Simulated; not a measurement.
# Te6CrBi, PBE: a self-consistent calculation at fixed positions

Program: an electronic-structure code (development build), plane waves with its own PAW datasets. The cell is a known structure type with other elements put in, then strained and with its atoms displaced. It was generated, and needn't be a real material.

## Input

Lengths are in Å, energies in eV and positions fractional. Keys for the starting density, mixing and convergence are left out.

```yaml
crystal:
  lattice:
    - [6.806477, -0.077841, 0.120617]
    - [-3.470651, 6.01434, -0.011645]
    - [0.156784, -3.931504, 6.349725]
  atoms:
    - { symbol: Te, position: [0.25682, 0.866384, 0.79006] }
    - { symbol: Te, position: [0.920795, 0.170503, 0.801386] }
    - { symbol: Te, position: [0.61744, 0.552733, 0.781913] }
    - { symbol: Te, position: [0.757005, 0.137008, 0.219667] }
    - { symbol: Te, position: [0.069483, 0.825182, 0.212134] }
    - { symbol: Te, position: [0.36125, 0.424141, 0.201363] }
    - { symbol: Cr, position: [0.017441, 0.021641, 0.004703] }
    - { symbol: Bi, position: [0.499551, 0.999737, 0.493487] }
kpoints:
  mp_grid: { grid: [3, 4, 3], shift: [0.0, 0.5, 0.0] }
magnetization:
  spin_polarized: false
scf:
  occupations: { method: fermi_dirac }
  lower_state_search: "off"
hamiltonian:
  pseudopotentials: { kind: paw }
  xc: pbe
basis:
  ecutwfc: 420
```

## Result

- Free energy: -57651.5058 eV per cell, -7206.4382 eV per atom (its zero depends on the PAW datasets)
- Energy extrapolated to zero smearing: -57651.3647 eV per cell
- Valence electrons: 125
- k-points at the start of the run: 18
- Spin: not polarised

Electrons near each atom are the smooth valence density's integral over a sphere (radii in Å: Te 1.40, Cr 1.40, Bi 1.40). The spheres may overlap, only waves up to 11 Å⁻¹ are summed, and the values aren't ionic charges.

| Atom | Electrons |
|---|---|
| Te 1 | 14.06 |
| Te 2 | 14.05 |
| Te 3 | 13.99 |
| Te 4 | 14.08 |
| Te 5 | 14.01 |
| Te 6 | 14.14 |
| Cr 7 | 13.99 |
| Bi 8 | 12.83 |

Long-wave Fourier components of the smooth valence density, as its integral over the cell times exp(-iG·r), in electrons:

| h k l | d, Å | Re | Im |
|---|---|---|---|
| 0 0 1 | 6.378 | 20.8 | -1.01 |
| 0 1 -1 | 5.675 | 8.46 | -1.33 |
| 1 -1 0 | 5.663 | 5.30 | 0.80 |
| 1 0 0 | 5.659 | 5.57 | -1.88 |
| 1 -1 1 | 5.118 | 26.9 | 1.05 |
| 0 1 0 | 5.106 | 28.8 | -3.34 |
| 1 0 -1 | 4.909 | 28.8 | 0.42 |
| 1 0 1 | 3.777 | 18.6 | -4.98 |
| 0 1 -2 | 3.704 | 16.9 | -4.47 |
| 1 -1 -1 | 3.693 | 20.3 | 1.71 |
| 1 -2 1 | 3.472 | -7.94 | 2.88 |
| 1 1 -1 | 3.402 | -14.7 | -4.38 |
| 2 -1 0 | 3.401 | -10.8 | -0.67 |
| 1 -1 2 | 3.256 | -2.61 | -3.31 |

This state isn't known to be the ground state.
